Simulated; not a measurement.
# Pb2Pd2Br4, LDA with spin-orbit coupling: a self-consistent calculation at fixed positions

Program: an electronic-structure code (development build), plane waves with its own PAW datasets. The cell is a known structure type with other elements put in, at an estimated volume. It was generated, and needn't be a real material.

## Input

Lengths are in Å, energies in eV and positions fractional. Keys for the starting density, mixing and convergence are left out.

```yaml
crystal:
  lattice:
    - [0.0, 0.0, 5.62752962]
    - [5.7120633, -3.29862565, 2.81376531]
    - [5.7120633, 3.29862565, -2.81376531]
  atoms:
    - { symbol: Pb, position: [0.0247, 0.75, 0.25] }
    - { symbol: Pb, position: [0.9753, 0.25, 0.75] }
    - { symbol: Pd, position: [0.5, 0.0, 0.5], spin: 1, spin_axis: [0.79653, 0.45998, -0.39237] }
    - { symbol: Pd, position: [0.5, 0.5, 0.0], spin: 1, spin_axis: [0.79653, 0.45998, -0.39237] }
    - { symbol: Br, position: [0.0, 0.354, 0.354] }
    - { symbol: Br, position: [0.5, 0.146, 0.146] }
    - { symbol: Br, position: [0.0, 0.646, 0.646] }
    - { symbol: Br, position: [0.5, 0.854, 0.854] }
kpoints:
  mp_grid: { grid: [4, 3, 3], shift: [0.0, 0.5, 0.5] }
magnetization:
  noncollinear: true
  spin_orbit: true
scf:
  occupations: { method: gaussian, width: 0.0628 }
hamiltonian:
  pseudopotentials: { kind: paw_fr }
  xc: lda
basis:
  ecutwfc: 420
```

## Result

- Free energy: -47748.3248 eV per cell, -5968.5406 eV per atom (its zero depends on the PAW datasets)
- Energy extrapolated to zero smearing: -47748.3190 eV per cell
- Valence electrons: 92
- k-points at the start of the run: 19
- Spin: spinor wavefunctions, with every site's spin moment under 0.01 μB

Electrons near each atom are the smooth valence density's integral over a sphere (radii in Å: Pb 1.40, Pd 1.40, Br 1.40). The spheres may overlap, only waves up to 11 Å⁻¹ are summed, and the values aren't ionic charges.

| Atom | Electrons |
|---|---|
| Pb 1 | 12.01 |
| Pb 2 | 12.01 |
| Pd 3 | 17.41 |
| Pd 4 | 17.41 |
| Br 5 | 6.25 |
| Br 6 | 6.25 |
| Br 7 | 6.25 |
| Br 8 | 6.25 |

Long-wave Fourier components of the smooth valence density, as its integral over the cell times exp(-iG·r), in electrons:

| h k l | d, Å | Re | Im |
|---|---|---|---|
| 0 1 1 | 5.712 | -14.6 | 0.00 |
| 1 0 -1 | 5.048 | -8.94 | 0.00 |
| 1 1 0 | 5.048 | -8.94 | 0.00 |
| 1 1 -1 | 4.282 | 9.24 | 0.00 |
| 1 0 0 | 4.282 | -9.24 | 0.00 |
| 1 0 -2 | 3.426 | -42.3 | 0.00 |
| 1 2 0 | 3.426 | -42.3 | 0.00 |
| 1 1 1 | 3.426 | 42.3 | 0.00 |
| 1 -1 -1 | 3.426 | 42.3 | 0.00 |
| 0 1 -1 | 3.299 | -28.2 | 0.00 |
| 1 2 1 | 3.154 | 13.7 | 0.00 |
| 1 -1 -2 | 3.154 | 13.7 | 0.00 |
| 0 0 2 | 2.857 | 5.59 | 0.00 |
| 0 2 0 | 2.857 | 5.59 | 0.00 |

This state isn't known to be the ground state.
